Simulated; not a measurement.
# Bi2In4Se8, a composed functional: a self-consistent calculation at fixed positions

Program: an electronic-structure code (development build), plane waves with its own PAW datasets. The cell is a known structure type with other elements put in, at an estimated volume. It was generated, and needn't be a real material.

## Input

Lengths are in Å, energies in eV and positions fractional. Keys for the starting density, mixing and convergence are left out.

```yaml
crystal:
  lattice:
    - [0.0, 5.64421, 5.64421]
    - [5.64421, 0.0, 5.64421]
    - [5.64421, 5.64421, 0.0]
  atoms:
    - { symbol: Bi, position: [0.0, 0.0, 0.0] }
    - { symbol: Bi, position: [0.25, 0.25, 0.25] }
    - { symbol: In, position: [0.625, 0.625, 0.625] }
    - { symbol: In, position: [0.125, 0.625, 0.625] }
    - { symbol: In, position: [0.625, 0.625, 0.125] }
    - { symbol: In, position: [0.625, 0.125, 0.625] }
    - { symbol: Se, position: [0.388, 0.388, 0.388] }
    - { symbol: Se, position: [0.414, 0.862, 0.862] }
    - { symbol: Se, position: [0.388, 0.388, 0.836] }
    - { symbol: Se, position: [0.862, 0.414, 0.862] }
    - { symbol: Se, position: [0.836, 0.388, 0.388] }
    - { symbol: Se, position: [0.862, 0.862, 0.862] }
    - { symbol: Se, position: [0.388, 0.836, 0.388] }
    - { symbol: Se, position: [0.862, 0.862, 0.414] }
kpoints:
  mp_grid: { grid: [3, 3, 3], shift: [0.0, 0.0, 0.0] }
magnetization:
  spin_polarized: false
scf:
  occupations: { method: fermi_dirac, width: 0.0533 }
  lower_state_search: "off"
hamiltonian:
  pseudopotentials: { kind: paw }
  xc: { exchange: r2scan, correlation: pbesol }
basis:
  ecutwfc: 500
```

## Result

- Free energy: -91212.8545 eV per cell, -6515.2039 eV per atom (its zero depends on the PAW datasets)
- Energy extrapolated to zero smearing: -91212.8298 eV per cell
- Valence electrons: 210
- k-points at the start of the run: 4
- Spin: not polarised

Electrons near each atom are the smooth valence density's integral over a sphere (radii in Å: Bi 1.40, In 1.40, Se 1.40). The spheres may overlap, only waves up to 11 Å⁻¹ are summed, and the values aren't ionic charges.

| Atom | Electrons |
|---|---|
| Bi 1 | 12.80 |
| Bi 2 | 12.80 |
| In 3 | 11.48 |
| In 4 | 11.48 |
| In 5 | 11.48 |
| In 6 | 11.48 |
| Se 7 | 15.19 |
| Se 8 | 15.19 |
| Se 9 | 15.19 |
| Se 10 | 15.19 |
| Se 11 | 15.19 |
| Se 12 | 15.19 |
| Se 13 | 15.19 |
| Se 14 | 15.19 |

Long-wave Fourier components of the smooth valence density, as its integral over the cell times exp(-iG·r), in electrons:

| h k l | d, Å | Re | Im |
|---|---|---|---|
| 0 0 1 | 6.517 | -13.3 | 13.3 |
| 0 1 0 | 6.517 | -13.3 | 13.3 |
| 1 0 0 | 6.517 | -13.3 | 13.3 |
| 1 1 1 | 6.517 | -13.3 | -13.3 |
| 0 1 -1 | 3.991 | 22.6 | 0.00 |
| 1 0 -1 | 3.991 | 22.6 | 0.00 |
| 1 1 2 | 3.991 | 22.6 | 0.00 |
| 1 -1 0 | 3.991 | 22.6 | 0.00 |
| 1 2 1 | 3.991 | 22.6 | 0.00 |
| 2 1 1 | 3.991 | 22.6 | 0.00 |
| 0 1 2 | 3.404 | 17.8 | 17.8 |
| 0 2 1 | 3.404 | 17.8 | 17.8 |
| 1 0 2 | 3.404 | 17.8 | 17.8 |
| 1 1 -1 | 3.404 | 17.8 | -17.8 |

This state isn't known to be the ground state.
